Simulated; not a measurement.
# NAuTb3, r2SCAN: a self-consistent calculation at fixed positions

Program: an electronic-structure code (development build), plane waves with its own PAW datasets. The cell is a known structure type with other elements put in, at an estimated volume. It was generated, and needn't be a real material.

## Input

Lengths are in Å, energies in eV and positions fractional. Keys for the starting density, mixing and convergence are left out.

```yaml
crystal:
  lattice:
    - [4.950626, 0.0, 0.0]
    - [0.0, 4.950626, 0.0]
    - [0.0, 0.0, 4.950626]
  atoms:
    - { symbol: "N", position: [0.5, 0.5, 0.5] }
    - { symbol: Au, position: [0.0, 0.0, 0.0] }
    - { symbol: Tb, position: [0.0, 0.5, 0.5] }
    - { symbol: Tb, position: [0.5, 0.0, 0.5] }
    - { symbol: Tb, position: [0.5, 0.5, 0.0] }
kpoints:
  mp_grid: { grid: [4, 4, 4], shift: [0.5, 0.5, 0.5] }
magnetization:
  spin_polarized: false
scf:
  occupations: { method: fermi_dirac }
  lower_state_search: standard
hamiltonian:
  pseudopotentials: { kind: paw }
  xc: r2scan
basis:
  ecutwfc: 500
```

## Result

- Free energy: -43407.1782 eV per cell, -8681.4356 eV per atom (its zero depends on the PAW datasets)
- Energy extrapolated to zero smearing: -43406.9460 eV per cell
- Valence electrons: 81
- k-points at the start of the run: 32 (the crystal's symmetry wasn't imposed)
- Spin: not polarised

Electrons near each atom are the smooth valence density's integral over a sphere (radii in Å: N 1.02, Au 1.40, Tb 1.40). The spheres may overlap, only waves up to 11 Å⁻¹ are summed, and the values aren't ionic charges.

| Atom | Electrons |
|---|---|
| N 1 | 4.84 |
| Au 2 | 17.74 |
| Tb 3 | 16.79 |
| Tb 4 | 16.79 |
| Tb 5 | 16.79 |

Long-wave Fourier components of the smooth valence density, as its integral over the cell times exp(-iG·r), in electrons:

| h k l | d, Å | Re | Im |
|---|---|---|---|
| 0 0 1 | 4.951 | -3.89 | 0.00 |
| 0 1 0 | 4.951 | -3.89 | 0.00 |
| 1 0 0 | 4.951 | -3.89 | 0.00 |
| 0 1 1 | 3.501 | 4.34 | 0.00 |
| 0 1 -1 | 3.501 | 4.33 | 0.00 |
| 1 0 1 | 3.501 | 4.34 | 0.00 |
| 1 0 -1 | 3.501 | 4.33 | 0.00 |
| 1 1 0 | 3.501 | 4.34 | 0.00 |
| 1 -1 0 | 3.501 | 4.33 | 0.00 |
| 1 1 1 | 2.858 | 41.2 | 0.00 |
| 1 1 -1 | 2.858 | 41.3 | 0.00 |
| 1 -1 1 | 2.858 | 41.3 | 0.00 |
| 1 -1 -1 | 2.858 | 41.3 | 0.00 |
| 0 0 2 | 2.475 | 42.0 | 0.00 |

This state isn't known to be the ground state.
